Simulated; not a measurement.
# SrGaHSi, PBE: a self-consistent calculation at fixed positions

Program: an electronic-structure code (development build), plane waves with its own PAW datasets. The cell is strained, with displaced atoms. It was generated, and needn't be a real material.

## Input

Lengths are in Å, energies in eV and positions fractional. Keys for the starting density, mixing and convergence are left out.

```yaml
crystal:
  lattice:
    - [2.090875, 3.596109, -0.030435]
    - [-2.045839, 3.570107, 0.035822]
    - [-0.079142, 0.003715, 4.91779]
  atoms:
    - { symbol: Sr, position: [0.000377, 0.974607, 0.972318] }
    - { symbol: Ga, position: [0.664646, 0.660343, 0.530161] }
    - { symbol: H, position: [0.646442, 0.677721, 0.913427] }
    - { symbol: Si, position: [0.345117, 0.330697, 0.432916] }
kpoints:
  mp_grid: { grid: [5, 5, 4], shift: [0.5, 0.0, 0.5] }
magnetization:
  spin_polarized: false
scf:
  occupations: { method: cold, width: 0.2035 }
  lower_state_search: "off"
hamiltonian:
  pseudopotentials: { kind: paw }
  xc: pbe
basis:
  ecutwfc: 420
```

## Result

- Free energy: -7980.4838 eV per cell, -1995.1209 eV per atom (its zero depends on the PAW datasets)
- Energy extrapolated to zero smearing: -7980.4838 eV per cell
- Valence electrons: 28
- k-points at the start of the run: 50
- Spin: not polarised

Electrons near each atom are the smooth valence density's integral over a sphere (radii in Å: Sr 1.40, Ga 1.40, H 0.66, Si 1.40). The spheres may overlap, only waves up to 11 Å⁻¹ are summed, and the values aren't ionic charges.

| Atom | Electrons |
|---|---|
| Sr 1 | 8.11 |
| Ga 2 | 12.26 |
| H 3 | 0.67 |
| Si 4 | 3.39 |

Long-wave Fourier components of the smooth valence density, as its integral over the cell times exp(-iG·r), in electrons:

| h k l | d, Å | Re | Im |
|---|---|---|---|
| 0 0 1 | 4.916 | -5.46 | 2.73 |
| 1 0 0 | 3.601 | -0.97 | 7.74 |
| 1 1 0 | 3.583 | -0.17 | -7.14 |
| 0 1 0 | 3.562 | -1.02 | 8.49 |
| 1 0 -1 | 2.943 | 11.2 | -6.27 |
| 0 1 1 | 2.924 | 6.97 | -5.44 |
| 1 1 1 | 2.898 | 10.5 | 7.15 |
| 1 1 -1 | 2.893 | 6.31 | 7.10 |
| 1 0 1 | 2.868 | 6.79 | -6.38 |
| 0 1 -1 | 2.846 | 11.2 | -5.27 |
| 0 0 2 | 2.458 | 11.4 | -0.92 |
| 2 1 0 | 2.080 | 10.2 | 0.93 |
| 1 -1 0 | 2.067 | 10.1 | -0.50 |
| 1 2 0 | 2.057 | 9.85 | 1.40 |

This state isn't known to be the ground state.
